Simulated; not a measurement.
# TlO2Cr, a composed functional: a self-consistent calculation at fixed positions

Program: an electronic-structure code (development build), plane waves with its own PAW datasets. The cell is a known structure type with other elements put in, at an estimated volume. It was generated, and needn't be a real material.

## Input

Lengths are in Å, energies in eV and positions fractional. Keys for the starting density, mixing and convergence are left out.

```yaml
crystal:
  lattice:
    - [3.13628044, 0.0, 0.0]
    - [-1.56813972, 2.71610049, 0.0]
    - [-1.56813972, 0.90536382, 6.4770393]
  atoms:
    - { symbol: Tl, position: [0.1667, 0.8333, 0.5001], spin: 0.0 }
    - { symbol: O, position: [0.39, 0.61, 0.17], spin: 0.0 }
    - { symbol: Cr, position: [0.0, 0.0, 0.0], spin: 3.0 }
    - { symbol: O, position: [0.61, 0.39, 0.83], spin: 0.0 }
kpoints:
  mp_grid: { grid: [4, 4, 2], shift: [0, 0, 0] }
magnetization:
  spin_polarized: true
scf:
  occupations: { method: fermi_dirac, width: 0.0197 }
hamiltonian:
  pseudopotentials: { kind: paw }
  xc: { preset: r2scan0, exx: 0.233 }
basis:
  ecutwfc: 500
```

## Result

The hybrid ran on the mesh above. Its free energy and density were then corrected to a 7×7×3 mesh, by adding the change that an r2SCAN run showed between the two meshes.

- Free energy: -15974.9205 eV per cell, -3993.7301 eV per atom (its zero depends on the PAW datasets)
- Valence electrons: 39
- k-points at the start of the run: 14
- Spin: collinear
- Total spin moment of the cell: about 3.0 μB

Electrons near each atom are the smooth valence density's integral over a sphere (radii in Å: Tl 1.40, O 0.95, Cr 1.40). The spheres may overlap, only waves up to 11 Å⁻¹ are summed, and the values aren't ionic charges. The spin moments are the program's own, from other spheres that don't overlap.

| Atom | Electrons | Spin moment, μB |
|---|---|---|
| Tl 1 | 11.23 | 0.00 |
| O 2 | 5.68 | -0.03 |
| Cr 3 | 13.24 | 2.64 |
| O 4 | 5.68 | -0.01 |

Long-wave Fourier components of the smooth valence density, as its integral over the cell times exp(-iG·r), in electrons:

| h k l | d, Å | Re | Im |
|---|---|---|---|
| 0 0 1 | 6.477 | 6.98 | 0.00 |
| 0 0 2 | 3.239 | 12.0 | -0.01 |
| 1 0 0 | 2.690 | 5.14 | -5.30 |
| 0 1 0 | 2.690 | 5.14 | 5.30 |
| 1 -1 -1 | 2.690 | 5.15 | 5.30 |
| 0 1 1 | 2.616 | 6.97 | -5.13 |
| 1 0 -1 | 2.616 | 6.97 | 5.13 |
| 1 -1 0 | 2.616 | 6.97 | -5.13 |
| 1 0 1 | 2.371 | -1.73 | 4.48 |
| 0 1 -1 | 2.371 | -1.73 | -4.48 |
| 1 -1 -2 | 2.371 | -1.73 | -4.48 |
| 0 1 2 | 2.226 | 16.3 | 4.06 |
| 1 0 -2 | 2.226 | 16.3 | -4.06 |
| 1 -1 1 | 2.226 | 16.3 | 4.06 |

This state isn't known to be the ground state. A hybrid can settle in a wrong state on a partly filled d or f shell, so these values are doubtful.
